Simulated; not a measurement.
# FLi2, HSE06: a self-consistent calculation at fixed positions

Program: an electronic-structure code (development build), plane waves with its own PAW datasets. The cell is a known structure type with other elements put in, at an estimated volume. It was generated, and needn't be a real material.

## Input

Lengths are in Å, energies in eV and positions fractional. Keys for the starting density, mixing and convergence are left out.

```yaml
crystal:
  lattice:
    - [1.896177, 1.09476, 2.780087]
    - [-1.896177, 1.09476, 2.780087]
    - [0.0, -2.18952, 2.780087]
  atoms:
    - { symbol: F, position: [0.0, 0.0, 0.0] }
    - { symbol: Li, position: [0.25, 0.25, 0.25] }
    - { symbol: Li, position: [0.75, 0.75, 0.75] }
kpoints:
  mp_grid: { grid: [4, 4, 4], shift: [0, 0, 0] }
magnetization:
  spin_polarized: false
scf:
  occupations: { method: fermi_dirac }
hamiltonian:
  pseudopotentials: { kind: paw }
  xc: hse06
basis:
  ecutwfc: 420
```

## Result

The hybrid ran on the mesh above. Its free energy and density were then corrected to a 6×6×6 mesh, by adding the change that a PBE run showed between the two meshes.

- Free energy: -1218.9837 eV per cell, -406.3279 eV per atom (its zero depends on the PAW datasets)
- Valence electrons: 13
- k-points at the start of the run: 13
- Spin: not polarised

Electrons near each atom are the smooth valence density's integral over a sphere (radii in Å: F 0.96, Li 1.40). The spheres may overlap, only waves up to 11 Å⁻¹ are summed, and the values aren't ionic charges.

| Atom | Electrons |
|---|---|
| F 1 | 6.71 |
| Li 2 | 2.77 |
| Li 3 | 2.77 |

Long-wave Fourier components of the smooth valence density, as its integral over the cell times exp(-iG·r), in electrons:

| h k l | d, Å | Re | Im |
|---|---|---|---|
| 1 0 0 | 3.056 | 5.49 | 0.00 |
| 0 0 1 | 3.056 | 5.49 | 0.00 |
| 0 1 0 | 3.056 | 5.49 | 0.00 |
| 1 1 1 | 2.780 | 5.21 | 0.00 |
| 0 1 1 | 2.580 | 1.68 | 0.00 |
| 1 0 1 | 2.580 | 1.68 | 0.00 |
| 1 1 0 | 2.580 | 1.68 | 0.00 |
| 1 -1 0 | 1.896 | 6.65 | 0.00 |
| 0 1 -1 | 1.896 | 6.65 | 0.00 |
| 1 0 -1 | 1.896 | 6.65 | 0.00 |
| 1 1 2 | 1.760 | 6.16 | 0.00 |
| 2 1 1 | 1.760 | 6.16 | 0.00 |
| 1 2 1 | 1.760 | 6.16 | 0.00 |
| 1 -1 1 | 1.611 | 2.96 | 0.00 |

This state isn't known to be the ground state.
